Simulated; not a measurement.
# Rh4Sr2, PBE: a self-consistent calculation at fixed positions

Program: an electronic-structure code (development build), plane waves with its own PAW datasets. The cell matches entry 1523824 of the Crystallography Open Database, at 1.019 times its volume per atom.

## Input

Lengths are in Å, energies in eV and positions fractional. Keys for the starting density, mixing and convergence are left out.

```yaml
crystal:
  lattice:
    - [0.0, 3.871634, 3.871634]
    - [3.871634, 0.0, 3.871634]
    - [3.871634, 3.871634, 0.0]
  atoms:
    - { symbol: Rh, position: [0.625, 0.625, 0.625] }
    - { symbol: Rh, position: [0.125, 0.625, 0.625] }
    - { symbol: Rh, position: [0.625, 0.625, 0.125] }
    - { symbol: Rh, position: [0.625, 0.125, 0.625] }
    - { symbol: Sr, position: [0.0, 0.0, 0.0] }
    - { symbol: Sr, position: [0.25, 0.25, 0.25] }
kpoints:
  mp_grid: { grid: [4, 4, 4], shift: [0.0, 0.0, 0.0] }
magnetization:
  spin_polarized: false
scf:
  occupations: { method: fermi_dirac }
  lower_state_search: "off"
hamiltonian:
  pseudopotentials: { kind: paw }
  xc: pbe
basis:
  ecutwfc: 420
```

## Result

- Free energy: -32701.4051 eV per cell, -5450.2342 eV per atom (its zero depends on the PAW datasets)
- Energy extrapolated to zero smearing: -32701.2856 eV per cell
- Valence electrons: 88
- k-points at the start of the run: 8
- Spin: not polarised

Electrons near each atom are the smooth valence density's integral over a sphere (radii in Å: Rh 1.40, Sr 1.40). The spheres may overlap, only waves up to 11 Å⁻¹ are summed, and the values aren't ionic charges.

| Atom | Electrons |
|---|---|
| Rh 1 | 16.22 |
| Rh 2 | 16.22 |
| Rh 3 | 16.22 |
| Rh 4 | 16.22 |
| Sr 5 | 8.20 |
| Sr 6 | 8.20 |

Long-wave Fourier components of the smooth valence density, as its integral over the cell times exp(-iG·r), in electrons:

| h k l | d, Å | Re | Im |
|---|---|---|---|
| 0 0 1 | 4.471 | -12.6 | 12.6 |
| 0 1 0 | 4.471 | -12.6 | 12.6 |
| 1 0 0 | 4.471 | -12.6 | 12.6 |
| 1 1 1 | 4.471 | -12.6 | -12.6 |
| 1 2 1 | 2.738 | 8.06 | 0.00 |
| 2 1 1 | 2.738 | 8.06 | 0.00 |
| 0 1 -1 | 2.738 | 8.06 | 0.00 |
| 1 0 -1 | 2.738 | 8.06 | 0.00 |
| 1 1 2 | 2.738 | 8.06 | 0.00 |
| 1 -1 0 | 2.738 | 8.06 | 0.00 |
| 0 1 2 | 2.335 | 15.0 | 15.0 |
| 0 2 1 | 2.335 | 15.0 | 15.0 |
| 1 0 2 | 2.335 | 15.0 | 15.0 |
| 1 1 -1 | 2.335 | 15.0 | -15.0 |

This state isn't known to be the ground state.
